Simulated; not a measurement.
# Au6Mg3, PBE: a self-consistent calculation at fixed positions

Program: an electronic-structure code (development build), plane waves with its own PAW datasets. The cell is a known structure type with other elements put in, at an estimated volume. It was generated, and needn't be a real material.

## Input

Lengths are in Å, energies in eV and positions fractional. Keys for the starting density, mixing and convergence are left out.

```yaml
crystal:
  lattice:
    - [3.485617, 6.037265, 0.0]
    - [-3.485617, 6.037265, 0.0]
    - [0.0, 0.0, 3.684151]
  atoms:
    - { symbol: Au, position: [0.2636, 0.7364, 0.0] }
    - { symbol: Au, position: [0.7364, 0.0, 0.0] }
    - { symbol: Au, position: [0.0, 0.2636, 0.0] }
    - { symbol: Au, position: [0.6062, 0.3938, 0.5] }
    - { symbol: Au, position: [0.3938, 0.0, 0.5] }
    - { symbol: Au, position: [0.0, 0.6062, 0.5] }
    - { symbol: Mg, position: [0.33333, 0.33334, 0.0] }
    - { symbol: Mg, position: [0.66667, 0.66666, 0.0] }
    - { symbol: Mg, position: [0.0, 0.0, 0.5] }
kpoints:
  mp_grid: { grid: [3, 3, 5], shift: [0.0, 0.0, 0.0] }
magnetization:
  spin_polarized: false
scf:
  occupations: { method: fermi_dirac }
  lower_state_search: "off"
hamiltonian:
  pseudopotentials: { kind: paw }
  xc: pbe
basis:
  ecutwfc: 420
```

## Result

- Free energy: -84670.2298 eV per cell, -9407.8033 eV per atom (its zero depends on the PAW datasets)
- Energy extrapolated to zero smearing: -84670.1925 eV per cell
- Valence electrons: 144
- k-points at the start of the run: 9
- Spin: not polarised

Electrons near each atom are the smooth valence density's integral over a sphere (radii in Å: Au 1.40, Mg 1.40). The spheres may overlap, only waves up to 11 Å⁻¹ are summed, and the values aren't ionic charges.

| Atom | Electrons |
|---|---|
| Au 1 | 17.93 |
| Au 2 | 17.93 |
| Au 3 | 17.93 |
| Au 4 | 17.83 |
| Au 5 | 17.83 |
| Au 6 | 17.83 |
| Mg 7 | 9.28 |
| Mg 8 | 9.28 |
| Mg 9 | 9.56 |

Long-wave Fourier components of the smooth valence density, as its integral over the cell times exp(-iG·r), in electrons:

| h k l | d, Å | Re | Im |
|---|---|---|---|
| 1 1 0 | 6.037 | 4.33 | 0.00 |
| 0 1 0 | 6.037 | 4.33 | 0.00 |
| 1 0 0 | 6.037 | 4.33 | 0.00 |
| 0 0 1 | 3.684 | 7.68 | 0.00 |
| 2 1 0 | 3.486 | -10.1 | 0.61 |
| 1 2 0 | 3.486 | -10.1 | -0.61 |
| 1 -1 0 | 3.486 | -10.1 | -0.61 |
| 1 1 1 | 3.145 | 2.56 | 0.00 |
| 1 1 -1 | 3.145 | 2.56 | 0.00 |
| 0 1 1 | 3.145 | 2.56 | 0.00 |
| 0 1 -1 | 3.145 | 2.56 | 0.00 |
| 1 0 1 | 3.145 | 2.56 | 0.00 |
| 1 0 -1 | 3.145 | 2.56 | 0.00 |
| 2 2 0 | 3.019 | 5.89 | 0.00 |

This state isn't known to be the ground state.
